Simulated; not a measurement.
# As4B2Rb6, r2SCAN: a self-consistent calculation at fixed positions

Program: an electronic-structure code (development build), plane waves with its own PAW datasets. The cell is strained, with displaced atoms. It was generated, and needn't be a real material.

## Input

Lengths are in Å, energies in eV and positions fractional. Keys for the starting density, mixing and convergence are left out.

```yaml
crystal:
  lattice:
    - [4.981574, 4.482021, -0.201185]
    - [5.134917, -4.640709, -0.077348]
    - [3.849111, 0.061727, -8.909448]
  atoms:
    - { symbol: As, position: [0.098686, 0.641387, 0.641993] }
    - { symbol: As, position: [0.349016, 0.907449, 0.857128] }
    - { symbol: As, position: [0.902273, 0.35329, 0.349857] }
    - { symbol: As, position: [0.669275, 0.096572, 0.149243] }
    - { symbol: B, position: [0.22166, 0.769702, 0.753374] }
    - { symbol: B, position: [0.78374, 0.219957, 0.250931] }
    - { symbol: Rb, position: [0.157066, 0.830846, 0.247488] }
    - { symbol: Rb, position: [0.849288, 0.15199, 0.754033] }
    - { symbol: Rb, position: [0.348662, 0.244804, 0.510396] }
    - { symbol: Rb, position: [0.760225, 0.649736, 0.980682] }
    - { symbol: Rb, position: [0.65235, 0.768808, 0.478651] }
    - { symbol: Rb, position: [0.244254, 0.357673, 0.017362] }
kpoints:
  mp_grid: { grid: [3, 3, 2], shift: [0.5, 0.5, 0.5] }
magnetization:
  spin_polarized: false
scf:
  occupations: { method: fermi_dirac }
  lower_state_search: "off"
hamiltonian:
  pseudopotentials: { kind: paw }
  xc: r2scan
basis:
  ecutwfc: 500
```

## Result

- Free energy: -39444.6100 eV per cell, -3287.0508 eV per atom (its zero depends on the PAW datasets)
- Energy extrapolated to zero smearing: -39444.6100 eV per cell
- Valence electrons: 120
- k-points at the start of the run: 9
- Spin: not polarised

Electrons near each atom are the smooth valence density's integral over a sphere (radii in Å: As 1.40, B 1.15, Rb 1.40). The spheres may overlap, only waves up to 11 Å⁻¹ are summed, and the values aren't ionic charges.

| Atom | Electrons |
|---|---|
| As 1 | 14.15 |
| As 2 | 14.14 |
| As 3 | 14.26 |
| As 4 | 14.31 |
| B 5 | 2.65 |
| B 6 | 2.94 |
| Rb 7 | 7.46 |
| Rb 8 | 7.46 |
| Rb 9 | 7.48 |
| Rb 10 | 7.48 |
| Rb 11 | 7.48 |
| Rb 12 | 7.48 |

Long-wave Fourier components of the smooth valence density, as the integral over the cell of the density times exp(-iG·r), in electrons:

| h k l | d, Å | Re | Im |
|---|---|---|---|
| 0 0 1 | 8.797 | 0.34 | -1.26 |
| 0 1 0 | 6.602 | 6.71 | 0.01 |
| 1 0 0 | 6.337 | 9.37 | 0.64 |
| 0 1 1 | 6.190 | -7.63 | 0.34 |
| 1 0 1 | 6.125 | 10.3 | -0.34 |
| 1 1 1 | 5.028 | 2.49 | -2.46 |
| 0 1 -1 | 4.682 | 34.8 | -0.08 |
| 1 1 0 | 4.585 | -4.70 | 1.26 |
| 1 -1 0 | 4.558 | -37.1 | 2.54 |
| 1 0 -1 | 4.518 | -34.8 | 1.22 |
| 0 0 2 | 4.399 | -5.62 | 1.09 |
| 1 0 2 | 4.294 | -14.0 | -3.52 |
| 0 1 2 | 4.260 | -13.0 | 2.31 |
| 1 1 2 | 4.175 | 15.6 | -1.26 |

This state isn't known to be the ground state.
